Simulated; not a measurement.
# Al2W2O8, a composed functional: a self-consistent calculation at fixed positions

Program: an electronic-structure code (development build), plane waves with its own PAW datasets. The cell is a slab in vacuum. It was generated, and needn't be a real material.

## Input

Lengths are in Å, energies in eV and positions fractional. Keys for the starting density, mixing and convergence are left out.

```yaml
crystal:
  lattice:
    - [5.450989, 0.0, 0.0]
    - [2.345687, 4.907005, 0.0]
    - [0.0, 0.0, 20.82267176]
  atoms:
    - { symbol: Al, position: [0.266558, 0.274753, 0.5917911] }
    - { symbol: Al, position: [0.75932, 0.752112, 0.58527536] }
    - { symbol: W, position: [0.783931, 0.233174, 0.48192183] }
    - { symbol: W, position: [0.23542, 0.777326, 0.47870859] }
    - { symbol: O, position: [0.391024, 0.915762, 0.4082089] }
    - { symbol: O, position: [0.108609, 0.603477, 0.54575429] }
    - { symbol: O, position: [0.611535, 0.103436, 0.54492232] }
    - { symbol: O, position: [0.921398, 0.3897, 0.41126574] }
    - { symbol: O, position: [0.125364, 0.1263, 0.52887413] }
    - { symbol: O, position: [0.896161, 0.884983, 0.4277119] }
    - { symbol: O, position: [0.401449, 0.405603, 0.43599148] }
    - { symbol: O, position: [0.604437, 0.61115, 0.52396665] }
kpoints:
  mp_grid: { grid: [4, 4, 1], shift: [0.5, 0.5, 0.0] }
magnetization:
  spin_polarized: false
scf:
  occupations: { method: gaussian, width: 0.0645 }
  lower_state_search: "off"
hamiltonian:
  pseudopotentials: { kind: paw }
  xc:
    exchange: { pbe: { weight: 1.0, kappa: 0.63, mu: 0.1656 } }
    correlation: pbesol
efield:
  axis: 3
  dipole_correction: true
  amplitude: 0.208
basis:
  ecutwfc: 420
```

## Result

- Free energy: -26200.4902 eV per cell, -2183.3742 eV per atom (its zero depends on the PAW datasets)
- Energy extrapolated to zero smearing: -26200.4788 eV per cell
- Valence electrons: 82
- k-points at the start of the run: 8
- Spin: not polarised

Electrons near each atom are the smooth valence density's integral over a sphere (radii in Å: Al 1.40, W 1.40, O 0.95). The spheres may overlap, only waves up to 11 Å⁻¹ are summed, and the values aren't ionic charges.

| Atom | Electrons |
|---|---|
| Al 1 | 2.67 |
| Al 2 | 2.71 |
| W 3 | 12.97 |
| W 4 | 12.97 |
| O 5 | 5.37 |
| O 6 | 5.81 |
| O 7 | 5.81 |
| O 8 | 5.37 |
| O 9 | 5.82 |
| O 10 | 5.54 |
| O 11 | 5.52 |
| O 12 | 5.78 |

Long-wave Fourier components of the smooth valence density, as its integral over the cell times exp(-iG·r), in electrons:

| h k l | d, Å | Re | Im |
|---|---|---|---|
| 0 0 1 | 20.823 | -76.3 | -6.59 |
| 0 0 2 | 10.411 | 61.0 | 11.4 |
| 0 0 3 | 6.941 | -41.0 | -12.7 |
| 0 0 4 | 5.206 | 21.6 | 9.99 |
| 1 0 0 | 4.918 | 3.17 | -1.36 |
| 0 1 0 | 4.907 | 2.39 | -0.62 |
| 1 0 1 | 4.786 | -3.25 | 0.49 |
| 1 0 -1 | 4.786 | -2.68 | 1.87 |
| 0 1 1 | 4.776 | -1.76 | -0.16 |
| 0 1 -1 | 4.776 | -2.61 | 1.41 |
| 1 1 0 | 4.606 | 15.0 | -1.38 |
| 1 1 1 | 4.497 | -18.2 | -2.39 |
| 1 1 -1 | 4.497 | -12.8 | 4.47 |
| 1 0 2 | 4.447 | 2.91 | 0.49 |

This state isn't known to be the ground state.
